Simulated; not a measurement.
# B4Co6Hf2, PBE: a self-consistent calculation at fixed positions

Program: an electronic-structure code (development build), plane waves with its own PAW datasets. The cell is strained, with displaced atoms. It was generated, and needn't be a real material.

## Input

Lengths are in Å, energies in eV and positions fractional. Keys for the starting density, mixing and convergence are left out.

```yaml
crystal:
  lattice:
    - [2.466618, 4.263909, -0.000104]
    - [-2.454264, 4.256776, -0.004431]
    - [0.005428, -0.003285, 6.179279]
  atoms:
    - { symbol: B, position: [0.371809, 0.245311, 0.955049] }
    - { symbol: B, position: [0.329767, 0.311195, 0.524133] }
    - { symbol: B, position: [0.713551, 0.611936, 0.004908] }
    - { symbol: B, position: [0.673101, 0.652791, 0.49931] }
    - { symbol: Co, position: [0.502253, 0.492106, 0.25941] }
    - { symbol: Co, position: [0.49666, 0.492023, 0.746338] }
    - { symbol: Co, position: [0.480748, 0.016589, 0.287341] }
    - { symbol: Co, position: [0.509182, 0.984382, 0.734532] }
    - { symbol: Co, position: [0.018483, 0.497379, 0.226694] }
    - { symbol: Co, position: [0.029823, 0.462172, 0.759777] }
    - { symbol: Hf, position: [0.019448, 0.019342, 0.022721] }
    - { symbol: Hf, position: [0.027349, 0.986027, 0.474812] }
kpoints:
  mp_grid: { grid: [4, 4, 3], shift: [0.5, 0.0, 0.5] }
magnetization:
  spin_polarized: false
scf:
  occupations: { method: fermi_dirac }
  lower_state_search: "off"
hamiltonian:
  pseudopotentials: { kind: paw }
  xc: pbe
basis:
  ecutwfc: 420
```

## Result

- Free energy: -62827.7543 eV per cell, -5235.6462 eV per atom (its zero depends on the PAW datasets)
- Energy extrapolated to zero smearing: -62827.6440 eV per cell
- Valence electrons: 166
- k-points at the start of the run: 24
- Spin: not polarised

Electrons near each atom are the smooth valence density's integral over a sphere (radii in Å: B 1.15, Co 1.39, Hf 1.40). The spheres may overlap, only waves up to 11 Å⁻¹ are summed, and the values aren't ionic charges.

| Atom | Electrons |
|---|---|
| B 1 | 3.34 |
| B 2 | 3.36 |
| B 3 | 3.02 |
| B 4 | 3.03 |
| Co 5 | 17.28 |
| Co 6 | 17.39 |
| Co 7 | 17.50 |
| Co 8 | 17.81 |
| Co 9 | 17.40 |
| Co 10 | 17.63 |
| Hf 11 | 24.00 |
| Hf 12 | 23.96 |

Long-wave Fourier components of the smooth valence density, as its integral over the cell times exp(-iG·r), in electrons:

| h k l | d, Å | Re | Im |
|---|---|---|---|
| 0 0 1 | 6.179 | -3.23 | -5.46 |
| 1 0 0 | 4.267 | 8.18 | -11.0 |
| 1 1 0 | 4.260 | 7.34 | -6.07 |
| 0 1 0 | 4.256 | 9.32 | -6.89 |
| 1 0 1 | 3.513 | 7.57 | -5.25 |
| 1 0 -1 | 3.509 | 9.79 | 7.85 |
| 1 1 -1 | 3.509 | -0.38 | 3.64 |
| 0 1 -1 | 3.508 | -6.85 | 0.88 |
| 1 1 1 | 3.506 | 0.29 | -9.59 |
| 0 1 1 | 3.502 | -4.81 | -9.46 |
| 0 0 2 | 3.090 | -35.3 | 2.95 |
| 1 0 2 | 2.504 | 49.9 | -5.30 |
| 0 1 -2 | 2.503 | 49.8 | -1.58 |
| 1 1 -2 | 2.502 | 47.4 | -6.37 |

This state isn't known to be the ground state.
